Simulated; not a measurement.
# In2Co3S2, PBE: a self-consistent calculation at fixed positions

Program: an electronic-structure code (development build), plane waves with its own PAW datasets. The cell matches entry 7221270 of the Crystallography Open Database, at 1.023 times its volume per atom.

## Input

Lengths are in Å, energies in eV and positions fractional. Keys for the starting density, mixing and convergence are left out.

```yaml
crystal:
  lattice:
    - [5.53435606, 0.0, 0.0]
    - [2.94176953, 4.68776511, 0.0]
    - [2.94176953, 1.62695822, 4.39637292]
  atoms:
    - { symbol: In, position: [0.0, 0.0, 0.0] }
    - { symbol: Co, position: [0.5, 0.0, 0.0] }
    - { symbol: Co, position: [0.0, 0.5, 0.0] }
    - { symbol: Co, position: [0.0, 0.0, 0.5] }
    - { symbol: S, position: [0.279, 0.279, 0.279] }
    - { symbol: S, position: [0.721, 0.721, 0.721] }
    - { symbol: In, position: [0.5, 0.5, 0.5] }
kpoints:
  mp_grid: { grid: [4, 4, 4], shift: [0.0, 0.0, 0.0] }
magnetization:
  spin_polarized: false
scf:
  occupations: { method: fermi_dirac, width: 0.0959 }
  lower_state_search: "off"
hamiltonian:
  pseudopotentials: { kind: paw }
  xc: pbe
basis:
  ecutwfc: 420
```

## Result

- Free energy: -28380.5523 eV per cell, -4054.3646 eV per atom (its zero depends on the PAW datasets)
- Energy extrapolated to zero smearing: -28380.4618 eV per cell
- Valence electrons: 89
- k-points at the start of the run: 13
- Spin: not polarised

Electrons near each atom are the smooth valence density's integral over a sphere (radii in Å: In 1.40, Co 1.39, S 1.32). The spheres may overlap, only waves up to 11 Å⁻¹ are summed, and the values aren't ionic charges.

| Atom | Electrons |
|---|---|
| In 1 | 11.41 |
| Co 2 | 17.07 |
| Co 3 | 17.07 |
| Co 4 | 17.07 |
| S 5 | 5.53 |
| S 6 | 5.53 |
| In 7 | 11.57 |

Long-wave Fourier components of the smooth valence density, as its integral over the cell times exp(-iG·r), in electrons:

| h k l | d, Å | Re | Im |
|---|---|---|---|
| 1 1 1 | 4.590 | -40.1 | 0.00 |
| 0 1 0 | 4.396 | 13.2 | 0.00 |
| 0 0 1 | 4.396 | 13.2 | 0.00 |
| 1 0 0 | 4.396 | 13.2 | 0.00 |
| 0 1 1 | 3.847 | -2.62 | 0.00 |
| 1 0 1 | 3.847 | -2.62 | 0.00 |
| 1 1 0 | 3.847 | -2.62 | 0.00 |
| 1 2 1 | 2.764 | 5.19 | 0.00 |
| 1 1 2 | 2.764 | 5.19 | 0.00 |
| 2 1 1 | 2.764 | 5.19 | 0.00 |
| 0 1 -1 | 2.679 | 5.79 | 0.00 |
| 1 -1 0 | 2.679 | 5.79 | 0.00 |
| 1 0 -1 | 2.679 | 5.79 | 0.00 |
| 1 2 2 | 2.368 | 8.37 | 0.00 |

This state isn't known to be the ground state.
